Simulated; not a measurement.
# Sm2Fe10, PBE: a self-consistent calculation at fixed positions

Program: an electronic-structure code (development build), plane waves with its own PAW datasets. The cell matches entry 1522578 of the Crystallography Open Database, at 0.979 times its volume per atom.

## Input

Lengths are in Å, energies in eV and positions fractional. Keys for the starting density, mixing and convergence are left out.

```yaml
crystal:
  lattice:
    - [9.84832671, 0.0, 0.0]
    - [-2.46208168, 4.26445452, 0.0]
    - [0.0, 0.0, 4.12001571]
  atoms:
    - { symbol: Sm, position: [0.0, 0.0, 0.0] }
    - { symbol: Sm, position: [0.5, 0.0, 0.0] }
    - { symbol: Fe, position: [0.16665, 0.6667, 0.0] }
    - { symbol: Fe, position: [0.66665, 0.6667, 0.0] }
    - { symbol: Fe, position: [0.3333, 0.3333, 0.0] }
    - { symbol: Fe, position: [0.8333, 0.3333, 0.0] }
    - { symbol: Fe, position: [0.25, 0.0, 0.5] }
    - { symbol: Fe, position: [0.75, 0.0, 0.5] }
    - { symbol: Fe, position: [0.25, 0.5, 0.5] }
    - { symbol: Fe, position: [0.75, 0.5, 0.5] }
    - { symbol: Fe, position: [0.0, 0.5, 0.5] }
    - { symbol: Fe, position: [0.5, 0.5, 0.5] }
kpoints:
  mp_grid: { grid: [2, 4, 5], shift: [0.0, 0.0, 0.0] }
magnetization:
  spin_polarized: true
scf:
  occupations: { method: fermi_dirac }
hamiltonian:
  pseudopotentials: { kind: paw }
  xc: pbe
basis:
  ecutwfc: 420
```

## Result

- Free energy: -61293.1917 eV per cell, -5107.7660 eV per atom (its zero depends on the PAW datasets)
- Energy extrapolated to zero smearing: -61292.7958 eV per cell
- Valence electrons: 192
- k-points at the start of the run: 18
- Spin: collinear
- Total spin moment of the cell: about 10.4 μB

Electrons near each atom are the smooth valence density's integral over a sphere (radii in Å: Sm 1.40, Fe 1.40). The spheres may overlap, only waves up to 11 Å⁻¹ are summed, and the values aren't ionic charges. The spin moments are the program's own, from other spheres that don't overlap.

| Atom | Electrons | Spin moment, μB |
|---|---|---|
| Sm 1 | 13.88 | -5.42 |
| Sm 2 | 13.88 | -5.42 |
| Fe 3 | 15.88 | 2.34 |
| Fe 4 | 15.88 | 2.34 |
| Fe 5 | 15.88 | 2.34 |
| Fe 6 | 15.88 | 2.34 |
| Fe 7 | 15.94 | 2.19 |
| Fe 8 | 15.94 | 2.19 |
| Fe 9 | 15.94 | 2.19 |
| Fe 10 | 15.94 | 2.19 |
| Fe 11 | 15.94 | 2.19 |
| Fe 12 | 15.94 | 2.19 |

Long-wave Fourier components of the smooth valence density, as its integral over the cell times exp(-iG·r), in electrons:

| h k l | d, Å | Re | Im |
|---|---|---|---|
| 0 1 0 | 4.264 | -30.7 | 0.00 |
| 2 -1 0 | 4.264 | -30.7 | -0.01 |
| 2 0 0 | 4.264 | -30.7 | -0.01 |
| 0 0 1 | 4.120 | -4.01 | 0.00 |
| 0 1 1 | 2.963 | 17.2 | 0.00 |
| 0 1 -1 | 2.963 | 17.2 | 0.00 |
| 2 -1 1 | 2.963 | 17.2 | -0.01 |
| 2 -1 -1 | 2.963 | 17.2 | -0.01 |
| 2 0 1 | 2.963 | 17.2 | -0.01 |
| 2 0 -1 | 2.963 | 17.2 | -0.01 |
| 2 -2 0 | 2.462 | 33.9 | 0.01 |
| 2 1 0 | 2.462 | 33.9 | 0.01 |
| 4 -1 0 | 2.462 | 33.9 | 0.03 |
| 0 2 0 | 2.132 | 46.8 | 0.00 |

This state isn't known to be the ground state. An open f shell has many self-consistent states, and a run often ends in a higher one.
